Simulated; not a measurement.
# SrHGeGa, LDA with spin-orbit coupling: a self-consistent calculation at fixed positions

Program: an electronic-structure code (development build), plane waves with its own PAW datasets. The cell is strained, with displaced atoms. It was generated, and needn't be a real material.

## Input

Lengths are in Å, energies in eV and positions fractional. Keys for the starting density, mixing and convergence are left out.

```yaml
crystal:
  lattice:
    - [4.169883, -0.015833, -0.028026]
    - [-2.098653, 3.632404, 0.077664]
    - [-0.032985, 0.086502, 4.913968]
  atoms:
    - { symbol: Sr, position: [0.007022, 0.012993, 0.004482] }
    - { symbol: H, position: [0.661574, 0.335592, 0.910938] }
    - { symbol: Ge, position: [0.320278, 0.654684, 0.434119] }
    - { symbol: Ga, position: [0.669725, 0.334214, 0.554917] }
kpoints:
  mp_grid: { grid: [5, 5, 4], shift: [0.5, 0.0, 0.0] }
magnetization:
  noncollinear: true
  spin_orbit: true
scf:
  occupations: { method: fermi_dirac }
hamiltonian:
  pseudopotentials: { kind: paw_fr }
  xc: lda
basis:
  ecutwfc: 420
```

## Result

- Free energy: -11385.6213 eV per cell, -2846.4053 eV per atom (its zero depends on the PAW datasets)
- Energy extrapolated to zero smearing: -11385.6206 eV per cell
- Valence electrons: 38
- k-points at the start of the run: 51
- Spin: spinor wavefunctions, with every site's spin moment under 0.01 μB

Electrons near each atom are the smooth valence density's integral over a sphere (radii in Å: Sr 1.40, H 0.66, Ge 1.40, Ga 1.40). The spheres may overlap, only waves up to 11 Å⁻¹ are summed, and the values aren't ionic charges.

| Atom | Electrons |
|---|---|
| Sr 1 | 8.09 |
| H 2 | 0.66 |
| Ge 3 | 13.15 |
| Ga 4 | 12.32 |

Long-wave Fourier components of the smooth valence density, as its integral over the cell times exp(-iG·r), in electrons:

| h k l | d, Å | Re | Im |
|---|---|---|---|
| 0 0 1 | 4.911 | -13.6 | -0.82 |
| 1 -1 0 | 3.625 | -5.33 | 0.23 |
| 0 1 0 | 3.623 | -5.92 | -0.86 |
| 1 0 0 | 3.603 | -4.25 | -0.58 |
| 0 1 1 | 2.966 | 19.7 | -0.49 |
| 1 -1 -1 | 2.958 | 6.74 | -0.79 |
| 1 0 1 | 2.913 | 5.47 | 0.70 |
| 1 0 -1 | 2.897 | 18.3 | 0.94 |
| 1 -1 1 | 2.877 | 19.0 | -0.52 |
| 0 1 -1 | 2.868 | 7.06 | -1.12 |
| 0 0 2 | 2.456 | 15.7 | 1.45 |
| 1 -2 0 | 2.096 | 17.7 | -0.24 |
| 2 -1 0 | 2.085 | 17.6 | 0.45 |
| 1 1 0 | 2.083 | 17.5 | 0.69 |

This state isn't known to be the ground state.
